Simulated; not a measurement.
# Ga2O6La2, r2SCAN: a self-consistent calculation at fixed positions

Program: an electronic-structure code (development build), plane waves with its own PAW datasets. The cell is strained, with displaced atoms. It was generated, and needn't be a real material.

## Input

Lengths are in Å, energies in eV and positions fractional. Keys for the starting density, mixing and convergence are left out.

```yaml
crystal:
  lattice:
    - [2.672226, 1.636473, 4.563514]
    - [-2.869274, 1.656547, 4.678306]
    - [-0.08114, -3.19166, 4.584692]
  atoms:
    - { symbol: Ga, position: [0.989862, 0.991353, 0.994662] }
    - { symbol: Ga, position: [0.49993, 0.503326, 0.498779] }
    - { symbol: O, position: [0.804234, 0.703048, 0.249983] }
    - { symbol: O, position: [0.251495, 0.80193, 0.700279] }
    - { symbol: O, position: [0.695894, 0.235664, 0.810472] }
    - { symbol: O, position: [0.20046, 0.303912, 0.745531] }
    - { symbol: O, position: [0.741158, 0.205916, 0.310451] }
    - { symbol: O, position: [0.29705, 0.761546, 0.185594] }
    - { symbol: La, position: [0.261339, 0.252144, 0.233709] }
    - { symbol: La, position: [0.757673, 0.751989, 0.738937] }
kpoints:
  mp_grid: { grid: [4, 4, 4], shift: [0.0, 0.5, 0.5] }
magnetization:
  spin_polarized: false
scf:
  occupations: { method: fermi_dirac }
  lower_state_search: "off"
hamiltonian:
  pseudopotentials: { kind: paw }
  xc: r2scan
basis:
  ecutwfc: 500
```

## Result

- Free energy: -23534.9422 eV per cell, -2353.4942 eV per atom (its zero depends on the PAW datasets)
- Energy extrapolated to zero smearing: -23534.9422 eV per cell
- Valence electrons: 84
- k-points at the start of the run: 32
- Spin: not polarised

Electrons near each atom are the smooth valence density's integral over a sphere (radii in Å: Ga 1.40, O 0.95, La 1.40). The spheres may overlap, only waves up to 11 Å⁻¹ are summed, and the values aren't ionic charges.

| Atom | Electrons |
|---|---|
| Ga 1 | 12.99 |
| Ga 2 | 12.75 |
| O 3 | 5.76 |
| O 4 | 5.76 |
| O 5 | 5.80 |
| O 6 | 5.73 |
| O 7 | 5.73 |
| O 8 | 5.74 |
| La 9 | 8.09 |
| La 10 | 8.08 |

Long-wave Fourier components of the smooth valence density, as the integral over the cell of the density times exp(-iG·r), in electrons:

| h k l | d, Å | Re | Im |
|---|---|---|---|
| 0 1 0 | 4.613 | 0.71 | 0.79 |
| 1 1 1 | 4.606 | -0.14 | 1.68 |
| 0 0 1 | 4.545 | 0.53 | 0.46 |
| 1 0 0 | 4.489 | -0.44 | 0.51 |
| 0 1 1 | 3.990 | 18.1 | 0.64 |
| 1 1 0 | 3.990 | 17.6 | 2.52 |
| 1 0 1 | 3.876 | 18.0 | 0.30 |
| 1 2 1 | 2.866 | 16.6 | 2.86 |
| 0 1 -1 | 2.795 | 15.3 | -0.38 |
| 1 1 2 | 2.792 | 16.7 | 2.29 |
| 1 0 -1 | 2.779 | 14.4 | -0.96 |
| 1 -1 0 | 2.769 | 14.3 | -0.51 |
| 2 1 1 | 2.766 | 16.2 | 1.08 |
| 1 2 0 | 2.425 | 10.5 | 1.57 |

This state isn't known to be the ground state.
